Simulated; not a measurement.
# Mo4Ge4Mg2, a composed functional: a self-consistent calculation at fixed positions

Program: an electronic-structure code (development build), plane waves with its own PAW datasets. The cell is a known structure type with other elements put in, then strained and with its atoms displaced. It was generated, and needn't be a real material.

## Input

Lengths are in Å, energies in eV and positions fractional. Keys for the starting density, mixing and convergence are left out.

```yaml
crystal:
  lattice:
    - [6.468159, 0.038754, -0.092229]
    - [0.038754, 6.531672, 0.131235]
    - [-0.054321, 0.077294, 3.98553]
  atoms:
    - { symbol: Mo, position: [0.171966, 0.669718, 0.484872] }
    - { symbol: Mo, position: [0.306819, 0.183558, 0.494546] }
    - { symbol: Mo, position: [0.803475, 0.321918, 0.519963] }
    - { symbol: Mo, position: [0.701194, 0.80916, 0.492273] }
    - { symbol: Ge, position: [0.379499, 0.88849, 0.971546] }
    - { symbol: Ge, position: [0.120908, 0.367996, 0.01349] }
    - { symbol: Ge, position: [0.611906, 0.123906, 0.992676] }
    - { symbol: Ge, position: [0.895154, 0.612824, 0.976957] }
    - { symbol: Mg, position: [0.014093, 0.9772, 0.012073] }
    - { symbol: Mg, position: [0.489984, 0.518933, 0.001523] }
kpoints:
  mp_grid: { grid: [3, 3, 5], shift: [0.5, 0.5, 0.0] }
magnetization:
  spin_polarized: false
scf:
  occupations: { method: fermi_dirac }
  lower_state_search: "off"
hamiltonian:
  pseudopotentials: { kind: paw }
  xc: { exchange: r2scan, correlation: pbe }
basis:
  ecutwfc: 500
```

## Result

- Free energy: -40926.1278 eV per cell, -4092.6128 eV per atom (its zero depends on the PAW datasets)
- Energy extrapolated to zero smearing: -40926.0226 eV per cell
- Valence electrons: 132
- k-points at the start of the run: 23
- Spin: not polarised

Electrons near each atom are the smooth valence density's integral over a sphere (radii in Å: Mo 1.40, Ge 1.40, Mg 1.40). The spheres may overlap, only waves up to 11 Å⁻¹ are summed, and the values aren't ionic charges.

| Atom | Electrons |
|---|---|
| Mo 1 | 12.44 |
| Mo 2 | 12.48 |
| Mo 3 | 12.40 |
| Mo 4 | 12.39 |
| Ge 5 | 13.50 |
| Ge 6 | 13.57 |
| Ge 7 | 13.46 |
| Ge 8 | 13.63 |
| Mg 9 | 9.29 |
| Mg 10 | 9.21 |

Long-wave Fourier components of the smooth valence density, as its integral over the cell times exp(-iG·r), in electrons:

| h k l | d, Å | Re | Im |
|---|---|---|---|
| 0 1 0 | 6.527 | -1.35 | 0.47 |
| 1 0 0 | 6.466 | 2.15 | -1.91 |
| 1 1 0 | 4.623 | -16.9 | 1.24 |
| 1 -1 0 | 4.565 | -14.2 | -3.58 |
| 0 0 1 | 3.982 | 20.9 | 1.97 |
| 0 1 1 | 3.461 | 1.16 | 0.75 |
| 1 0 -1 | 3.434 | 1.28 | -1.48 |
| 1 0 1 | 3.349 | -3.29 | -4.35 |
| 0 1 -1 | 3.341 | 2.19 | 0.03 |
| 0 2 0 | 3.264 | -4.67 | -0.79 |
| 2 0 0 | 3.233 | -4.33 | -1.65 |
| 1 -1 -1 | 3.074 | -5.90 | 3.88 |
| 1 1 1 | 3.029 | 1.24 | -1.62 |
| 1 1 -1 | 3.005 | -3.82 | -0.62 |

This state isn't known to be the ground state.
